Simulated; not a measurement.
# TaCuF2, r2SCAN0: a self-consistent calculation at fixed positions

Program: an electronic-structure code (development build), plane waves with its own PAW datasets. The cell is a known structure type with other elements put in, then strained and with its atoms displaced. It was generated, and needn't be a real material.

## Input

Lengths are in Å, energies in eV and positions fractional. Keys for the starting density, mixing and convergence are left out.

```yaml
crystal:
  lattice:
    - [3.246846, -0.016061, 1.7e-05]
    - [-1.637332, 2.833952, 0.066915]
    - [0.009304, -1.740711, 6.062319]
  atoms:
    - { symbol: Ta, position: [0.472524, 0.01667, 0.504037], spin: 0.0 }
    - { symbol: Cu, position: [0.018538, 0.988439, 0.977559], spin: 1.0 }
    - { symbol: F, position: [0.157848, 0.216152, 0.35974], spin: 0.0 }
    - { symbol: F, position: [0.875204, 0.807648, 0.635344], spin: 0.0 }
kpoints:
  mp_grid: { grid: [4, 4, 2], shift: [0, 0, 0] }
magnetization:
  spin_polarized: true
scf:
  occupations: { method: fermi_dirac }
hamiltonian:
  pseudopotentials: { kind: paw }
  xc: r2scan0
basis:
  ecutwfc: 500
```

## Result

The hybrid ran on the mesh above. Its free energy and density were then corrected to a 6×7×3 mesh, by adding the change that an r2SCAN run showed between the two meshes.

- Free energy: -18183.1533 eV per cell, -4545.7883 eV per atom (its zero depends on the PAW datasets)
- Valence electrons: 46
- k-points at the start of the run: 20
- Spin: collinear
- Total spin moment of the cell: about -2.6 μB

Electrons near each atom are the smooth valence density's integral over a sphere (radii in Å: Ta 1.40, Cu 1.40, F 0.96). The spheres may overlap, only waves up to 11 Å⁻¹ are summed, and the values aren't ionic charges. The spin moments are the program's own, from other spheres that don't overlap.

| Atom | Electrons | Spin moment, μB |
|---|---|---|
| Ta 1 | 12.05 | -0.71 |
| Cu 2 | 18.16 | -0.01 |
| F 3 | 6.96 | -0.09 |
| F 4 | 6.97 | -0.10 |

Long-wave Fourier components of the smooth valence density, as its integral over the cell times exp(-iG·r), in electrons:

| h k l | d, Å | Re | Im |
|---|---|---|---|
| 0 0 1 | 6.102 | -1.54 | 2.64 |
| 0 0 2 | 3.051 | 19.2 | 3.73 |
| 1 -1 0 | 2.804 | 17.6 | -4.66 |
| 1 0 0 | 2.780 | 14.5 | -3.38 |
| 0 1 -1 | 2.771 | 13.6 | -1.00 |
| 0 1 0 | 2.735 | 22.8 | 0.16 |
| 1 -1 1 | 2.683 | 16.4 | 0.80 |
| 1 0 -1 | 2.662 | 20.8 | -2.59 |
| 1 -1 -1 | 2.430 | 8.79 | -2.32 |
| 1 0 1 | 2.416 | 8.58 | 1.90 |
| 0 1 -2 | 2.354 | 8.24 | -1.95 |
| 0 1 1 | 2.289 | -0.47 | 3.78 |
| 1 -1 2 | 2.213 | 3.55 | 0.20 |
| 1 0 -2 | 2.200 | -0.32 | -4.71 |

This state isn't known to be the ground state.
